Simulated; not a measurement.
# Ho2C4, PBE +U: a self-consistent calculation at fixed positions

Program: an electronic-structure code (development build), plane waves with its own PAW datasets. The cell is strained, with displaced atoms. It was generated, and needn't be a real material.

## Input

Lengths are in Å, energies in eV and positions fractional. Keys for the starting density, mixing and convergence are left out.

```yaml
crystal:
  lattice:
    - [-1.870259, 1.905481, 3.202087]
    - [3.665553, 0.017636, -0.054863]
    - [1.905532, 5.498109, -3.051833]
  atoms:
    - { symbol: Ho, position: [0.012635, 0.005984, 0.991699], spin: 4.0 }
    - { symbol: Ho, position: [0.498121, 0.010785, 0.495375], spin: -4.0 }
    - { symbol: C, position: [0.074706, 0.371253, 0.299207] }
    - { symbol: C, position: [0.589551, 0.386086, 0.804933] }
    - { symbol: C, position: [0.405873, 0.61755, 0.188046] }
    - { symbol: C, position: [0.913264, 0.603321, 0.702112] }
kpoints:
  mp_grid: { grid: [5, 6, 3], shift: [0.0, 0.0, 0.0] }
magnetization:
  spin_polarized: true
scf:
  occupations: { method: fermi_dirac }
hamiltonian:
  pseudopotentials: { kind: paw }
  xc: pbe
  hubbard:
    projectors: all-electron-ortho-atomic
    sites: [{ species: Ho, l: f, u: 6.84, j: 0.57 }]
basis:
  ecutwfc: 420
```

## Result

- Free energy: -23643.3788 eV per cell, -3940.5631 eV per atom (its zero depends on the PAW datasets)
- Energy extrapolated to zero smearing: -23643.3540 eV per cell
- Valence electrons: 58
- k-points at the start of the run: 46
- Spin: collinear
- Total spin moment of the cell: about 0.0 μB

Electrons near each atom are the smooth valence density's integral over a sphere (radii in Å: Ho 1.40, C 1.06). The spheres may overlap, only waves up to 11 Å⁻¹ are summed, and the values aren't ionic charges. The spin moments are the program's own, from other spheres that don't overlap.

| Atom | Electrons | Spin moment, μB |
|---|---|---|
| Ho 1 | 18.81 | 3.98 |
| Ho 2 | 18.77 | -3.98 |
| C 3 | 4.03 | 0.01 |
| C 4 | 4.13 | -0.01 |
| C 5 | 4.02 | -0.01 |
| C 6 | 4.14 | 0.01 |

Long-wave Fourier components of the smooth valence density, as the integral over the cell of the density times exp(-iG·r), in electrons:

| h k l | d, Å | Re | Im |
|---|---|---|---|
| 0 0 1 | 6.261 | 0.41 | 0.48 |
| 1 0 0 | 3.704 | 0.17 | -1.26 |
| 1 0 1 | 3.244 | 20.4 | -0.08 |
| 1 -1 -1 | 3.206 | 19.8 | -0.47 |
| 1 -1 0 | 3.199 | -0.30 | -1.61 |
| 0 1 1 | 3.182 | -0.28 | 0.60 |
| 1 0 -1 | 3.134 | 28.9 | -2.02 |
| 0 0 2 | 3.131 | 19.8 | 2.11 |
| 0 1 0 | 3.123 | 20.2 | -1.70 |
| 0 1 2 | 2.617 | 32.3 | 1.11 |
| 1 -1 -2 | 2.600 | -0.24 | -2.04 |
| 1 -1 1 | 2.590 | 31.9 | 1.43 |
| 0 1 -1 | 2.521 | -0.11 | 0.50 |
| 1 0 2 | 2.439 | -0.62 | -0.53 |

This state isn't known to be the ground state. An open f shell has many self-consistent states, and a run often ends in a higher one.
